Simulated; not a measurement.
# Pr2O6Al2, PBE: a self-consistent calculation at fixed positions

Program: an electronic-structure code (development build), plane waves with its own PAW datasets. The cell matches entry 1521175 of the Crystallography Open Database, at 0.986 times its volume per atom.

## Input

Lengths are in Å, energies in eV and positions fractional. Keys for the starting density, mixing and convergence are left out.

```yaml
crystal:
  lattice:
    - [2.66268325, 1.53730344, 4.32878126]
    - [-2.66268325, 1.53730344, 4.32878126]
    - [0.0, -3.07459693, 4.32878126]
  atoms:
    - { symbol: Pr, position: [0.25, 0.25, 0.25], spin: 2.0 }
    - { symbol: Pr, position: [0.75, 0.75, 0.75], spin: 2.0 }
    - { symbol: O, position: [0.7887, 0.7113, 0.25] }
    - { symbol: O, position: [0.25, 0.7887, 0.7113] }
    - { symbol: O, position: [0.7113, 0.25, 0.7887] }
    - { symbol: O, position: [0.2113, 0.2887, 0.75] }
    - { symbol: O, position: [0.75, 0.2113, 0.2887] }
    - { symbol: O, position: [0.2887, 0.75, 0.2113] }
    - { symbol: Al, position: [0.0, 0.0, 0.0] }
    - { symbol: Al, position: [0.5, 0.5, 0.5] }
kpoints:
  mp_grid: { grid: [4, 4, 4], shift: [0.5, 0.5, 0.5] }
magnetization:
  spin_polarized: true
scf:
  occupations: { method: fermi_dirac }
hamiltonian:
  pseudopotentials: { kind: paw }
  xc: pbe
basis:
  ecutwfc: 420
```

## Result

- Free energy: -18366.0077 eV per cell, -1836.6008 eV per atom (its zero depends on the PAW datasets)
- Energy extrapolated to zero smearing: -18365.8237 eV per cell
- Valence electrons: 68
- k-points at the start of the run: 32 (the crystal's symmetry wasn't imposed)
- Spin: collinear
- Total spin moment of the cell: about 4.0 μB

Electrons near each atom are the smooth valence density's integral over a sphere (radii in Å: Pr 1.40, O 0.95, Al 1.40). The spheres may overlap, only waves up to 11 Å⁻¹ are summed, and the values aren't ionic charges. The spin moments are the program's own, from other spheres that don't overlap.

| Atom | Electrons | Spin moment, μB |
|---|---|---|
| Pr 1 | 10.41 | 1.92 |
| Pr 2 | 10.41 | 1.92 |
| O 3 | 5.81 | -0.01 |
| O 4 | 5.81 | -0.01 |
| O 5 | 5.81 | -0.01 |
| O 6 | 5.81 | -0.01 |
| O 7 | 5.81 | -0.01 |
| O 8 | 5.81 | -0.01 |
| Al 9 | 4.10 | 0.00 |
| Al 10 | 4.10 | 0.00 |

Long-wave Fourier components of the smooth valence density, as its integral over the cell times exp(-iG·r), in electrons:

| h k l | d, Å | Re | Im |
|---|---|---|---|
| 1 1 0 | 3.760 | -3.19 | 0.00 |
| 0 1 1 | 3.760 | -3.19 | 0.00 |
| 1 0 1 | 3.760 | -3.19 | 0.00 |
| 1 -1 0 | 2.663 | 1.05 | 0.00 |
| 0 1 -1 | 2.663 | 1.04 | 0.00 |
| 1 0 -1 | 2.663 | 1.05 | 0.00 |
| 1 2 1 | 2.655 | 1.98 | 0.00 |
| 2 1 1 | 2.655 | 2.00 | 0.00 |
| 1 1 2 | 2.655 | 1.98 | 0.00 |
| 1 2 0 | 2.268 | 6.86 | 0.00 |
| 2 1 0 | 2.268 | -6.85 | 0.00 |
| 0 2 1 | 2.268 | -6.85 | 0.00 |
| 2 0 1 | 2.268 | 6.85 | 0.00 |
| 1 0 2 | 2.268 | -6.86 | 0.00 |

This state isn't known to be the ground state. An open f shell has many self-consistent states, and a run often ends in a higher one.
